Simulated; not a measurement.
# Ni2S2, r2SCAN +U: a self-consistent calculation at fixed positions

Program: an electronic-structure code (development build), plane waves with its own PAW datasets. The cell is a known structure type with other elements put in, at an estimated volume. It was generated, and needn't be a real material.

## Input

Lengths are in Å, energies in eV and positions fractional. Keys for the starting density, mixing and convergence are left out.

```yaml
crystal:
  lattice:
    - [5.03248272, 2.51624136, 2.51624136]
    - [2.51624136, 5.03248272, 2.51624136]
    - [2.51624136, 2.51624136, 5.03248272]
  atoms:
    - { symbol: Ni, position: [0.0, 0.0, 0.0], spin: 2.0 }
    - { symbol: Ni, position: [0.5, 0.5, 0.5], spin: -2.0 }
    - { symbol: S, position: [0.25, 0.25, 0.25] }
    - { symbol: S, position: [0.75, 0.75, 0.75] }
kpoints:
  mp_grid: { grid: [6, 6, 6], shift: [0.0, 0.0, 0.0] }
magnetization:
  spin_polarized: true
scf:
  occupations: { method: fermi_dirac }
hamiltonian:
  pseudopotentials: { kind: paw }
  xc: r2scan
  hubbard:
    projectors: all-electron-ortho-atomic
    sites: [{ species: Ni, l: d, u_eff: 5.85 }]
basis:
  ecutwfc: 500
```

## Result

- Free energy: -13501.4216 eV per cell, -3375.3554 eV per atom (its zero depends on the PAW datasets)
- Energy extrapolated to zero smearing: -13501.4216 eV per cell
- Valence electrons: 48
- k-points at the start of the run: 32
- Spin: collinear
- Total spin moment of the cell: about 0.0 μB

Electrons near each atom are the smooth valence density's integral over a sphere (radii in Å: Ni 1.38, S 1.32). The spheres may overlap, only waves up to 11 Å⁻¹ are summed, and the values aren't ionic charges. The spin moments are the program's own, from other spheres that don't overlap.

| Atom | Electrons | Spin moment, μB |
|---|---|---|
| Ni 1 | 17.10 | 1.68 |
| Ni 2 | 17.10 | -1.68 |
| S 3 | 5.48 | 0.00 |
| S 4 | 5.48 | 0.00 |

Long-wave Fourier components of the smooth valence density, as the integral over the cell of the density times exp(-iG·r), in electrons:

| h k l | d, Å | Re | Im |
|---|---|---|---|
| 0 1 1 | 2.905 | 21.4 | 0.00 |
| 1 0 1 | 2.905 | 21.4 | 0.00 |
| 2 2 2 | 2.905 | 21.4 | 0.00 |
| 1 1 0 | 2.905 | 21.4 | 0.00 |
| 1 1 2 | 2.516 | 28.1 | 0.00 |
| 1 2 1 | 2.516 | 28.1 | 0.00 |
| 2 1 1 | 2.516 | 28.1 | 0.00 |
| 2 3 3 | 1.779 | 19.7 | 0.00 |
| 1 -1 0 | 1.779 | 19.7 | 0.00 |
| 3 2 3 | 1.779 | 19.7 | 0.00 |
| 0 1 -1 | 1.779 | 19.7 | 0.00 |
| 1 0 -1 | 1.779 | 19.7 | 0.00 |
| 3 3 2 | 1.779 | 19.7 | 0.00 |
| 3 4 3 | 1.517 | 16.0 | 0.00 |

This state isn't known to be the ground state.
